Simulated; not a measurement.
# Bi2O2Cl2Ba2Br2F2, a composed functional: a self-consistent calculation at fixed positions

Program: an electronic-structure code (development build), plane waves with its own PAW datasets. The cell is a stack of two films. It was generated, and needn't be a real material.

## Input

Lengths are in Å, energies in eV and positions fractional. Keys for the starting density, mixing and convergence are left out.

```yaml
crystal:
  lattice:
    - [4.063997, -0.003283, -0.000794]
    - [-0.006282, 7.888044, -0.021625]
    - [-0.001598, -0.022745, 8.291506]
  atoms:
    - { symbol: Bi, position: [0.010599, 0.225352, 0.102518] }
    - { symbol: Bi, position: [0.508421, 0.876896, 0.288169] }
    - { symbol: O, position: [0.503492, 0.046293, 0.093823] }
    - { symbol: O, position: [0.002856, 0.051895, 0.294256] }
    - { symbol: Cl, position: [0.006352, 0.706618, 0.096491] }
    - { symbol: Cl, position: [0.503251, 0.402842, 0.293569] }
    - { symbol: Ba, position: [0.822648, 0.185261, 0.785828] }
    - { symbol: Ba, position: [0.32705, 0.600424, 0.848934] }
    - { symbol: Br, position: [0.835479, 0.579878, 0.497383] }
    - { symbol: Br, position: [0.325358, 0.940066, 0.603343] }
    - { symbol: F, position: [0.321639, 0.329838, 0.681591] }
    - { symbol: F, position: [0.830502, 0.459646, 0.946958] }
kpoints:
  mp_grid: { grid: [5, 3, 2], shift: [0.5, 0.5, 0.0] }
magnetization:
  spin_polarized: false
scf:
  occupations: { method: fermi_dirac, width: 0.0137 }
  lower_state_search: "off"
hamiltonian:
  pseudopotentials: { kind: paw }
  xc: { exchange: rpw86, correlation: pbe }
basis:
  ecutwfc: 420
```

## Result

- Free energy: -47584.5970 eV per cell, -3965.3831 eV per atom (its zero depends on the PAW datasets)
- Energy extrapolated to zero smearing: -47584.5970 eV per cell
- Valence electrons: 104
- k-points at the start of the run: 16
- Spin: not polarised

Electrons near each atom are the smooth valence density's integral over a sphere (radii in Å: Bi 1.40, O 0.95, Cl 1.28, Ba 1.40, Br 1.40, F 0.96). The spheres may overlap, only waves up to 11 Å⁻¹ are summed, and the values aren't ionic charges.

| Atom | Electrons |
|---|---|
| Bi 1 | 12.80 |
| Bi 2 | 12.64 |
| O 3 | 5.63 |
| O 4 | 5.61 |
| Cl 5 | 6.35 |
| Cl 6 | 6.16 |
| Ba 7 | 7.49 |
| Ba 8 | 7.48 |
| Br 9 | 6.10 |
| Br 10 | 6.16 |
| F 11 | 6.71 |
| F 12 | 6.78 |

Long-wave Fourier components of the smooth valence density, as its integral over the cell times exp(-iG·r), in electrons:

| h k l | d, Å | Re | Im |
|---|---|---|---|
| 0 0 1 | 8.291 | 13.3 | -12.8 |
| 0 1 0 | 7.888 | 2.71 | -10.0 |
| 0 1 -1 | 5.731 | -9.98 | 6.55 |
| 0 1 1 | 5.699 | 1.81 | -25.1 |
| 0 0 2 | 4.146 | -11.0 | -7.00 |
| 1 0 0 | 4.064 | 0.48 | -0.56 |
| 0 2 0 | 3.944 | 2.20 | 1.60 |
| 0 1 -2 | 3.678 | -1.14 | 12.4 |
| 0 1 2 | 3.662 | -19.9 | -5.12 |
| 1 0 -1 | 3.650 | 6.74 | 3.72 |
| 1 0 1 | 3.649 | 16.1 | 5.30 |
| 1 -1 0 | 3.615 | -6.93 | 6.97 |
| 1 1 0 | 3.610 | -3.51 | -13.6 |
| 0 2 -1 | 3.569 | -11.0 | -8.45 |

This state isn't known to be the ground state.
